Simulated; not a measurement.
# BrZn, PBEsol: a self-consistent calculation at fixed positions

Program: an electronic-structure code (development build), plane waves with its own PAW datasets. The system is an isolated atom, molecule or cluster in a periodic box.

## Input

Lengths are in Å, energies in eV and positions fractional. Keys for the starting density, mixing and convergence are left out.

```yaml
crystal:
  lattice:
    - [12.2058, 0.0, 0.0]
    - [0.0, 13.506245, 0.0]
    - [0.0, 0.0, 12.075565]
  atoms:
    - { symbol: Br, position: [0.192838, 0.782032, 0.800799] }
    - { symbol: Zn, position: [0.137668, 0.654295, 0.88791] }
kpoints:
  mp_grid: { grid: [1, 1, 1], shift: [0.0, 0.0, 0.0] }
magnetization:
  spin_polarized: false
scf:
  occupations: { method: fermi_dirac, width: 0.0175 }
  lower_state_search: "off"
hamiltonian:
  pseudopotentials: { kind: paw }
  xc: pbesol
basis:
  ecutwfc: 420
```

## Result

- Free energy: -6015.8438 eV per cell, -3007.9219 eV per atom (its zero depends on the PAW datasets)
- Energy extrapolated to zero smearing: -6015.8317 eV per cell
- Valence electrons: 19
- k-points at the start of the run: 1
- Spin: not polarised

Electrons near each atom are the smooth valence density's integral over a sphere (radii in Å: Br 1.40, Zn 1.40). The spheres may overlap, only waves up to 11 Å⁻¹ are summed, and the values aren't ionic charges.

| Atom | Electrons |
|---|---|
| Br 1 | 6.17 |
| Zn 2 | 11.15 |

Long-wave Fourier components of the smooth valence density, as its integral over the cell times exp(-iG·r), in electrons:

| h k l | d, Å | Re | Im |
|---|---|---|---|
| 0 1 0 | 13.506 | -5.18 | 16.2 |
| 1 0 0 | 12.206 | 9.85 | -15.1 |
| 0 0 1 | 12.076 | 10.9 | 13.9 |
| 1 1 0 | 9.056 | 9.33 | 11.9 |
| 1 -1 0 | 9.056 | -16.7 | -4.60 |
| 0 1 1 | 9.002 | -16.5 | 6.15 |
| 0 1 -1 | 9.002 | 7.59 | 11.9 |
| 1 0 1 | 8.584 | 17.4 | -1.54 |
| 1 0 -1 | 8.584 | -4.95 | -15.2 |
| 1 1 1 | 7.245 | -3.72 | 16.0 |
| 1 1 -1 | 7.245 | 11.8 | 0.75 |
| 1 -1 1 | 7.245 | -6.14 | -13.9 |
| 1 -1 -1 | 7.245 | -13.8 | 10.1 |
| 0 2 0 | 6.753 | -9.41 | -7.78 |

This state isn't known to be the ground state.
